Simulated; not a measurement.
# Er4B12Mo4, a composed functional: a self-consistent calculation at fixed positions

Program: an electronic-structure code (development build), plane waves with its own PAW datasets. The cell is disordered. It was generated, and needn't be a real material.

## Input

Lengths are in Å, energies in eV and positions fractional. Keys for the starting density, mixing and convergence are left out.

```yaml
crystal:
  lattice:
    - [5.874542, -1.372597, -0.136219]
    - [-1.045808, 6.765514, -0.693149]
    - [0.116261, 0.05029, 6.566936]
  atoms:
    - { symbol: Er, position: [0.41593, 0.16273, 0.437208] }
    - { symbol: Er, position: [0.876885, 0.145581, 0.640827] }
    - { symbol: Er, position: [0.003394, 0.126426, 0.087548] }
    - { symbol: Er, position: [0.279652, 0.588033, 0.034516] }
    - { symbol: B, position: [0.770797, 0.448229, 0.704415] }
    - { symbol: B, position: [0.560824, 0.565481, 0.781519] }
    - { symbol: B, position: [0.836832, 0.410004, 0.434561] }
    - { symbol: B, position: [0.85106, 0.396435, 0.961533] }
    - { symbol: Mo, position: [0.939977, 0.789851, 0.785381] }
    - { symbol: Mo, position: [0.136768, 0.726167, 0.442372] }
    - { symbol: Mo, position: [0.413837, 0.966907, 0.807481] }
    - { symbol: Mo, position: [0.569499, 0.723198, 0.500996] }
    - { symbol: B, position: [0.914463, 0.902237, 0.364816] }
    - { symbol: B, position: [0.67263, 0.984983, 0.304661] }
    - { symbol: B, position: [0.4117, 0.274887, 0.950945] }
    - { symbol: B, position: [0.532369, 0.428028, 0.195206] }
    - { symbol: B, position: [0.263624, 0.932304, 0.119148] }
    - { symbol: B, position: [0.149338, 0.417472, 0.34688] }
    - { symbol: B, position: [0.725685, 0.698987, 0.06183] }
    - { symbol: B, position: [0.286544, 0.434409, 0.595802] }
kpoints:
  mp_grid: { grid: [3, 3, 3], shift: [0.5, 0.5, 0.5] }
magnetization:
  spin_polarized: false
scf:
  occupations: { method: methfessel_paxton, width: 0.0123 }
  lower_state_search: "off"
hamiltonian:
  pseudopotentials: { kind: paw }
  xc: { exchange: pbe, correlation: lyp }
basis:
  ecutwfc: 420
```

## Result

- Free energy: -69974.1873 eV per cell, -3498.7094 eV per atom (its zero depends on the PAW datasets)
- Energy extrapolated to zero smearing: -69974.1874 eV per cell
- Valence electrons: 180
- k-points at the start of the run: 14
- Spin: not polarised

Electrons near each atom are the smooth valence density's integral over a sphere (radii in Å: Er 1.40, B 1.15, Mo 1.40). The spheres may overlap, only waves up to 11 Å⁻¹ are summed, and the values aren't ionic charges.

| Atom | Electrons |
|---|---|
| Er 1 | 20.42 |
| Er 2 | 20.50 |
| Er 3 | 20.48 |
| Er 4 | 20.45 |
| B 5 | 3.14 |
| B 6 | 3.12 |
| B 7 | 2.82 |
| B 8 | 2.59 |
| Mo 9 | 12.98 |
| Mo 10 | 12.95 |
| Mo 11 | 12.79 |
| Mo 12 | 12.98 |
| B 13 | 3.03 |
| B 14 | 2.86 |
| B 15 | 2.73 |
| B 16 | 2.70 |
| B 17 | 2.71 |
| B 18 | 3.02 |
| B 19 | 2.61 |
| B 20 | 2.89 |

Long-wave Fourier components of the smooth valence density, as its integral over the cell times exp(-iG·r), in electrons:

| h k l | d, Å | Re | Im |
|---|---|---|---|
| 0 0 1 | 6.531 | -9.90 | 7.33 |
| 0 1 0 | 6.358 | 20.4 | -1.52 |
| 1 0 0 | 5.602 | 8.31 | -15.6 |
| 1 -1 0 | 5.290 | 0.96 | 17.9 |
| 0 1 -1 | 4.818 | -4.90 | -3.76 |
| 1 0 -1 | 4.352 | 34.3 | -18.6 |
| 0 1 1 | 4.332 | -17.7 | 13.4 |
| 1 -1 1 | 4.204 | 8.62 | 12.9 |
| 1 0 1 | 4.159 | -2.61 | -10.7 |
| 1 -1 -1 | 4.024 | 6.85 | 25.3 |
| 1 1 0 | 3.593 | 19.0 | 5.17 |
| 1 -2 0 | 3.351 | 0.66 | -2.03 |
| 1 1 -1 | 3.274 | 13.0 | -6.78 |
| 0 0 2 | 3.265 | 29.1 | -8.21 |

This state isn't known to be the ground state.
